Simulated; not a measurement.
# FeCrF6, PBE +U: a self-consistent calculation at fixed positions

Program: an electronic-structure code (development build), plane waves with its own PAW datasets. The cell is a known structure type with other elements put in, at an estimated volume. It was generated, and needn't be a real material.

## Input

Lengths are in Å, energies in eV and positions fractional. Keys for the starting density, mixing and convergence are left out.

```yaml
crystal:
  lattice:
    - [0.0, 5.528064, 0.0]
    - [5.528064, 0.0, 0.0]
    - [2.764032, 2.764032, -4.217242]
  atoms:
    - { symbol: Fe, position: [0.0, 0.0, 0.0] }
    - { symbol: Cr, position: [0.5, 0.5, 0.0] }
    - { symbol: F, position: [0.244, 0.244, 0.0] }
    - { symbol: F, position: [0.244, 0.756, 0.0] }
    - { symbol: F, position: [0.756, 0.756, 0.0] }
    - { symbol: F, position: [0.756, 0.244, 0.0] }
    - { symbol: F, position: [0.216, 0.216, 0.568] }
    - { symbol: F, position: [0.784, 0.784, 0.432] }
kpoints:
  mp_grid: { grid: [4, 4, 4], shift: [0.0, 0.0, 0.5] }
magnetization:
  spin_polarized: false
scf:
  occupations: { method: fermi_dirac }
  lower_state_search: "off"
hamiltonian:
  pseudopotentials: { kind: paw }
  xc: pbe
  hubbard:
    projectors: all-electron-ortho-atomic
    sites:
      - { species: Cr, l: d, u_eff: 2.07 }
      - { species: Fe, l: d, u_eff: 2.68 }
basis:
  ecutwfc: 420
```

## Result

- Free energy: -12702.3304 eV per cell, -1587.7913 eV per atom (its zero depends on the PAW datasets)
- Energy extrapolated to zero smearing: -12702.1771 eV per cell
- Valence electrons: 72
- k-points at the start of the run: 11
- Spin: not polarised

Electrons near each atom are the smooth valence density's integral over a sphere (radii in Å: Fe 1.40, Cr 1.40, F 0.96). The spheres may overlap, only waves up to 11 Å⁻¹ are summed, and the values aren't ionic charges.

| Atom | Electrons |
|---|---|
| Fe 1 | 16.75 |
| Cr 2 | 12.99 |
| F 3 | 6.69 |
| F 4 | 6.69 |
| F 5 | 6.69 |
| F 6 | 6.69 |
| F 7 | 6.68 |
| F 8 | 6.68 |

Eigenvalues of the Hubbard occupation matrices (for one spin):

- Fe 1 3d: 0.18 0.25 0.84 0.84 0.97
- Cr 2 3d: 0.11 0.22 0.22 0.77 0.77

Long-wave Fourier components of the smooth valence density, as its integral over the cell times exp(-iG·r), in electrons:

| h k l | d, Å | Re | Im |
|---|---|---|---|
| 0 1 0 | 4.623 | 5.83 | 0.00 |
| 0 1 1 | 4.623 | 5.83 | 0.00 |
| 1 0 0 | 4.623 | 5.83 | 0.00 |
| 1 0 1 | 4.623 | 5.83 | 0.00 |
| 0 0 1 | 4.217 | 37.0 | 0.00 |
| 1 1 1 | 3.909 | 35.2 | 0.00 |
| 1 -1 0 | 3.909 | 35.2 | 0.00 |
| 1 1 0 | 2.867 | 10.1 | 0.00 |
| 1 1 2 | 2.867 | 10.1 | 0.00 |
| 1 -1 1 | 2.867 | 10.1 | 0.00 |
| 1 -1 -1 | 2.867 | 10.1 | 0.00 |
| 0 2 1 | 2.764 | 9.00 | 0.00 |
| 2 0 1 | 2.764 | 9.00 | 0.00 |
| 0 1 -1 | 2.506 | -3.17 | 0.00 |

A later search on this cell and these settings reached a state 1.5 meV per atom lower, so the state above isn't the ground state.
